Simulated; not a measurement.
# Nb6S6C3, r2SCAN: a self-consistent calculation at fixed positions

Program: an electronic-structure code (development build), plane waves with its own PAW datasets. The cell is a slab in vacuum. It was generated, and needn't be a real material.

## Input

Lengths are in Å, energies in eV and positions fractional. Keys for the starting density, mixing and convergence are left out.

```yaml
crystal:
  lattice:
    - [3.278167, 0.0, 0.0]
    - [0.09495, 8.764671, 0.0]
    - [0.0, 0.0, 24.8308777]
  atoms:
    - { symbol: Nb, position: [0.243503, 0.143627, 0.4383584] }
    - { symbol: Nb, position: [0.688472, 0.163628, 0.53358002] }
    - { symbol: Nb, position: [0.137727, 0.170212, 0.64841151] }
    - { symbol: Nb, position: [0.239851, 0.874324, 0.34231573] }
    - { symbol: Nb, position: [0.771, 0.864416, 0.46780731] }
    - { symbol: Nb, position: [0.224448, 0.883124, 0.58113377] }
    - { symbol: S, position: [0.245477, 0.683215, 0.44012826] }
    - { symbol: S, position: [0.6413, 0.681146, 0.54471666] }
    - { symbol: S, position: [0.139787, 0.715501, 0.65768427] }
    - { symbol: S, position: [0.296706, 0.325552, 0.35215261] }
    - { symbol: S, position: [0.721386, 0.345595, 0.47649442] }
    - { symbol: S, position: [0.155198, 0.362859, 0.57969477] }
    - { symbol: C, position: [0.717369, 0.001696, 0.39905109] }
    - { symbol: C, position: [0.188095, 0.002137, 0.5071907] }
    - { symbol: C, position: [0.733883, 0.001212, 0.61919945] }
kpoints:
  mp_grid: { grid: [6, 2, 1], shift: [0.0, 0.5, 0.0] }
magnetization:
  spin_polarized: false
scf:
  occupations: { method: fermi_dirac, width: 0.1416 }
  lower_state_search: "off"
hamiltonian:
  pseudopotentials: { kind: paw }
  xc: r2scan
efield:
  axis: 3
  dipole_correction: true
  amplitude: -0.238
basis:
  ecutwfc: 500
```

## Result

- Free energy: -33571.1552 eV per cell, -2238.0770 eV per atom (its zero depends on the PAW datasets)
- Energy extrapolated to zero smearing: -33570.7898 eV per cell
- Valence electrons: 126
- k-points at the start of the run: 6
- Spin: not polarised

Electrons near each atom are the smooth valence density's integral over a sphere (radii in Å: Nb 1.40, S 1.32, C 1.06). The spheres may overlap, only waves up to 11 Å⁻¹ are summed, and the values aren't ionic charges.

| Atom | Electrons |
|---|---|
| Nb 1 | 11.52 |
| Nb 2 | 11.75 |
| Nb 3 | 11.24 |
| Nb 4 | 10.88 |
| Nb 5 | 11.76 |
| Nb 6 | 11.66 |
| S 7 | 5.42 |
| S 8 | 5.37 |
| S 9 | 5.09 |
| S 10 | 4.94 |
| S 11 | 5.61 |
| S 12 | 5.35 |
| C 13 | 3.76 |
| C 14 | 4.12 |
| C 15 | 3.78 |

Long-wave Fourier components of the smooth valence density, as its integral over the cell times exp(-iG·r), in electrons:

| h k l | d, Å | Re | Im |
|---|---|---|---|
| 0 0 1 | 24.831 | -102 | 3.35 |
| 0 0 2 | 12.415 | 48.5 | -5.16 |
| 0 1 0 | 8.765 | 40.4 | -2.92 |
| 0 0 3 | 8.277 | -2.50 | 4.24 |
| 0 1 1 | 8.265 | -27.9 | 2.57 |
| 0 1 -1 | 8.265 | -37.5 | 3.82 |
| 0 1 2 | 7.160 | 10.2 | -2.98 |
| 0 1 -2 | 7.160 | 20.1 | -3.59 |
| 0 0 4 | 6.208 | -12.6 | -0.42 |
| 0 1 3 | 6.018 | 0.86 | 2.49 |
| 0 1 -3 | 6.018 | 0.28 | 1.87 |
| 0 1 4 | 5.066 | -1.51 | -0.11 |
| 0 1 -4 | 5.066 | -11.0 | -0.85 |
| 0 0 5 | 4.966 | 3.00 | -4.86 |

This state isn't known to be the ground state.
